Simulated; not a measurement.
# Rb2Mg2H8, a composed functional: a self-consistent calculation at fixed positions

Program: an electronic-structure code (development build), plane waves with its own PAW datasets. The cell is a known structure type with other elements put in, at an estimated volume. It was generated, and needn't be a real material.

## Input

Lengths are in Å, energies in eV and positions fractional. Keys for the starting density, mixing and convergence are left out.

```yaml
crystal:
  lattice:
    - [0.0, 5.171952, 0.0]
    - [5.171952, 0.0, 0.0]
    - [2.585976, 2.585976, -4.037846]
  atoms:
    - { symbol: Rb, position: [0.2329, 0.2329, 0.5342] }
    - { symbol: Rb, position: [0.7671, 0.7671, 0.4658] }
    - { symbol: Mg, position: [0.5, 0.0, 0.0] }
    - { symbol: Mg, position: [0.0, 0.5, 0.0] }
    - { symbol: H, position: [0.4551, 0.2043, 0.8406] }
    - { symbol: H, position: [0.7957, 0.2957, 0.1594] }
    - { symbol: H, position: [0.7043, 0.9551, 0.8406] }
    - { symbol: H, position: [0.0449, 0.5449, 0.1594] }
    - { symbol: H, position: [0.5449, 0.0449, 0.1594] }
    - { symbol: H, position: [0.2043, 0.4551, 0.8406] }
    - { symbol: H, position: [0.2957, 0.7957, 0.1594] }
    - { symbol: H, position: [0.9551, 0.7043, 0.8406] }
kpoints:
  mp_grid: { grid: [4, 4, 5], shift: [0.0, 0.0, 0.0] }
magnetization:
  spin_polarized: false
scf:
  occupations: { method: fermi_dirac }
  lower_state_search: "off"
hamiltonian:
  pseudopotentials: { kind: paw }
  xc:
    exchange: { pbe: { weight: 1.0, kappa: 1.267, mu: 0.1548 } }
    correlation: { pbe: { weight: 1.0, beta: 0.0879 } }
basis:
  ecutwfc: 420
```

## Result

- Free energy: -10366.6059 eV per cell, -863.8838 eV per atom (its zero depends on the PAW datasets)
- Energy extrapolated to zero smearing: -10366.5235 eV per cell
- Valence electrons: 46
- k-points at the start of the run: 27
- Spin: not polarised

Electrons near each atom are the smooth valence density's integral over a sphere (radii in Å: Rb 1.40, Mg 1.40, H 0.66). The spheres may overlap, only waves up to 11 Å⁻¹ are summed, and the values aren't ionic charges.

| Atom | Electrons |
|---|---|
| Rb 1 | 7.62 |
| Rb 2 | 7.62 |
| Mg 3 | 11.76 |
| Mg 4 | 11.76 |
| H 5 | 0.92 |
| H 6 | 0.92 |
| H 7 | 0.92 |
| H 8 | 0.92 |
| H 9 | 0.92 |
| H 10 | 0.92 |
| H 11 | 0.92 |
| H 12 | 0.92 |

Long-wave Fourier components of the smooth valence density, as its integral over the cell times exp(-iG·r), in electrons:

| h k l | d, Å | Re | Im |
|---|---|---|---|
| 0 1 0 | 4.355 | 1.28 | 0.00 |
| 0 1 1 | 4.355 | 1.28 | 0.00 |
| 1 0 0 | 4.355 | 1.28 | 0.00 |
| 1 0 1 | 4.355 | 1.28 | 0.00 |
| 0 0 1 | 4.038 | 8.61 | 0.00 |
| 1 1 1 | 3.657 | -8.54 | 0.00 |
| 1 -1 0 | 3.657 | -8.54 | 0.00 |
| 1 1 0 | 2.711 | -22.0 | 2.76 |
| 1 1 2 | 2.711 | -22.0 | -2.76 |
| 1 -1 1 | 2.711 | -22.0 | 2.76 |
| 1 -1 -1 | 2.711 | -22.0 | -2.76 |
| 0 2 1 | 2.586 | 19.8 | 0.00 |
| 2 0 1 | 2.586 | 19.8 | 0.00 |
| 0 1 2 | 2.388 | -1.82 | 0.00 |

This state isn't known to be the ground state.
